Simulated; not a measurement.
# Sr2O6NH3, r2SCAN: a self-consistent calculation at fixed positions

Program: an electronic-structure code (development build), plane waves with its own PAW datasets. The cell is a crystal's, with a point defect. It was generated, and needn't be a real material.

## Input

Lengths are in Å, energies in eV and positions fractional. Keys for the starting density, mixing and convergence are left out.

```yaml
crystal:
  lattice:
    - [3.102873, 5.7718, -0.03094]
    - [-3.537266, 6.022598, 0.142332]
    - [-0.09337, 0.034656, 3.624034]
  atoms:
    - { symbol: Sr, position: [0.669098, 0.660616, 0.983427] }
    - { symbol: Sr, position: [0.320819, 0.326254, 0.989994] }
    - { symbol: O, position: [0.000341, 0.180982, 0.955014] }
    - { symbol: O, position: [0.187964, 0.800362, 0.034113] }
    - { symbol: O, position: [0.804551, 0.988089, 0.986098] }
    - { symbol: "N", position: [0.977881, 0.0224, 0.002582] }
    - { symbol: O, position: [0.450163, 0.999557, 0.479307] }
    - { symbol: H, position: [0.004685, 0.554592, 0.485711] }
    - { symbol: O, position: [0.5466, 0.461122, 0.511795] }
    - { symbol: O, position: [0.299393, 0.997656, 0.498622] }
    - { symbol: H, position: [0.001671, 0.696265, 0.495293] }
    - { symbol: H, position: [0.6922, 0.274499, 0.465881] }
kpoints:
  mp_grid: { grid: [3, 3, 5], shift: [0.0, 0.5, 0.5] }
magnetization:
  spin_polarized: false
scf:
  occupations: { method: fermi_dirac }
  lower_state_search: "off"
hamiltonian:
  pseudopotentials: { kind: paw }
  xc: r2scan
basis:
  ecutwfc: 500
```

## Result

- Free energy: -10942.0366 eV per cell, -911.8364 eV per atom (its zero depends on the PAW datasets)
- Energy extrapolated to zero smearing: -10941.9463 eV per cell
- Valence electrons: 64
- k-points at the start of the run: 23
- Spin: not polarised

Electrons near each atom are the smooth valence density's integral over a sphere (radii in Å: Sr 1.40, O 0.95, N 1.02, H 0.66). The spheres may overlap, only waves up to 11 Å⁻¹ are summed, and the values aren't ionic charges.

| Atom | Electrons |
|---|---|
| Sr 1 | 8.00 |
| Sr 2 | 8.02 |
| O 3 | 6.10 |
| O 4 | 5.69 |
| O 5 | 5.95 |
| N 6 | 6.41 |
| O 7 | 7.02 |
| H 8 | 0.69 |
| O 9 | 5.65 |
| O 10 | 7.00 |
| H 11 | 0.58 |
| H 12 | 0.69 |

Long-wave Fourier components of the smooth valence density, as its integral over the cell times exp(-iG·r), in electrons:

| h k l | d, Å | Re | Im |
|---|---|---|---|
| 0 1 0 | 5.961 | 10.5 | -1.12 |
| 1 1 0 | 5.884 | 4.00 | -5.80 |
| 1 0 0 | 5.596 | -4.11 | -4.18 |
| 0 0 1 | 3.620 | 12.2 | 1.10 |
| 1 2 0 | 3.490 | 2.24 | -1.79 |
| 1 -1 0 | 3.310 | 10.5 | -3.12 |
| 2 1 0 | 3.271 | 7.57 | 3.55 |
| 0 1 1 | 3.171 | 4.39 | 0.01 |
| 1 1 1 | 3.106 | 7.40 | 5.35 |
| 1 0 -1 | 3.090 | 16.6 | 3.43 |
| 1 1 -1 | 3.061 | 5.60 | 5.16 |
| 0 1 -1 | 3.023 | 0.65 | 1.42 |
| 1 0 1 | 2.992 | 13.0 | 4.88 |
| 0 2 0 | 2.980 | 8.19 | 0.43 |

This state isn't known to be the ground state.
